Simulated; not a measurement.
# Au2Ca3C2Sn, r2SCAN: a self-consistent calculation at fixed positions

Program: an electronic-structure code (development build), plane waves with its own PAW datasets. The cell is a crystal's, with a point defect. It was generated, and needn't be a real material.

## Input

Lengths are in Å, energies in eV and positions fractional. Keys for the starting density, mixing and convergence are left out.

```yaml
crystal:
  lattice:
    - [3.627226, -0.008064, -0.036799]
    - [1.83395, -9.280902, -0.045661]
    - [0.050544, -0.014847, -4.938783]
  atoms:
    - { symbol: Au, position: [0.030685, 0.915339, 0.753904] }
    - { symbol: Au, position: [0.957216, 0.083694, 0.258446] }
    - { symbol: Ca, position: [0.205104, 0.564765, 0.768235] }
    - { symbol: Ca, position: [0.819749, 0.420124, 0.231352] }
    - { symbol: C, position: [0.792057, 0.390576, 0.730671] }
    - { symbol: C, position: [0.213181, 0.610146, 0.255484] }
    - { symbol: Ca, position: [0.393692, 0.215882, 0.758328] }
    - { symbol: Sn, position: [0.595582, 0.806308, 0.254208] }
kpoints:
  mp_grid: { grid: [5, 2, 4], shift: [0.5, 0.0, 0.0] }
magnetization:
  spin_polarized: false
scf:
  occupations: { method: gaussian, width: 0.0101 }
  lower_state_search: "off"
hamiltonian:
  pseudopotentials: { kind: paw }
  xc: r2scan
basis:
  ecutwfc: 500
```

## Result

- Free energy: -38331.8156 eV per cell, -4791.4770 eV per atom (its zero depends on the PAW datasets)
- Energy extrapolated to zero smearing: -38331.8153 eV per cell
- Valence electrons: 90
- k-points at the start of the run: 22
- Spin: not polarised

Electrons near each atom are the smooth valence density's integral over a sphere (radii in Å: Au 1.40, Ca 1.40, C 1.06, Sn 1.40). The spheres may overlap, only waves up to 11 Å⁻¹ are summed, and the values aren't ionic charges.

| Atom | Electrons |
|---|---|
| Au 1 | 17.76 |
| Au 2 | 17.80 |
| Ca 3 | 8.68 |
| Ca 4 | 8.64 |
| C 5 | 3.59 |
| C 6 | 3.46 |
| Ca 7 | 8.54 |
| Sn 8 | 12.04 |

Long-wave Fourier components of the smooth valence density, as its integral over the cell times exp(-iG·r), in electrons:

| h k l | d, Å | Re | Im |
|---|---|---|---|
| 0 1 0 | 9.277 | 15.0 | 2.51 |
| 0 0 1 | 4.938 | 0.88 | -3.31 |
| 0 2 0 | 4.638 | 10.7 | 4.92 |
| 0 1 1 | 4.370 | -1.81 | -2.44 |
| 0 1 -1 | 4.348 | -1.13 | 2.59 |
| 1 1 0 | 3.562 | 16.9 | -0.42 |
| 1 0 0 | 3.556 | 19.4 | 2.00 |
| 0 2 1 | 3.391 | -9.63 | 2.44 |
| 0 2 -1 | 3.371 | 10.6 | -1.58 |
| 1 2 0 | 3.134 | 10.4 | -2.33 |
| 1 -1 0 | 3.123 | 9.51 | 4.73 |
| 0 3 0 | 3.092 | -11.2 | 0.25 |
| 1 1 1 | 2.918 | -21.9 | 2.96 |
| 1 0 1 | 2.912 | 18.8 | 1.00 |

This state isn't known to be the ground state.
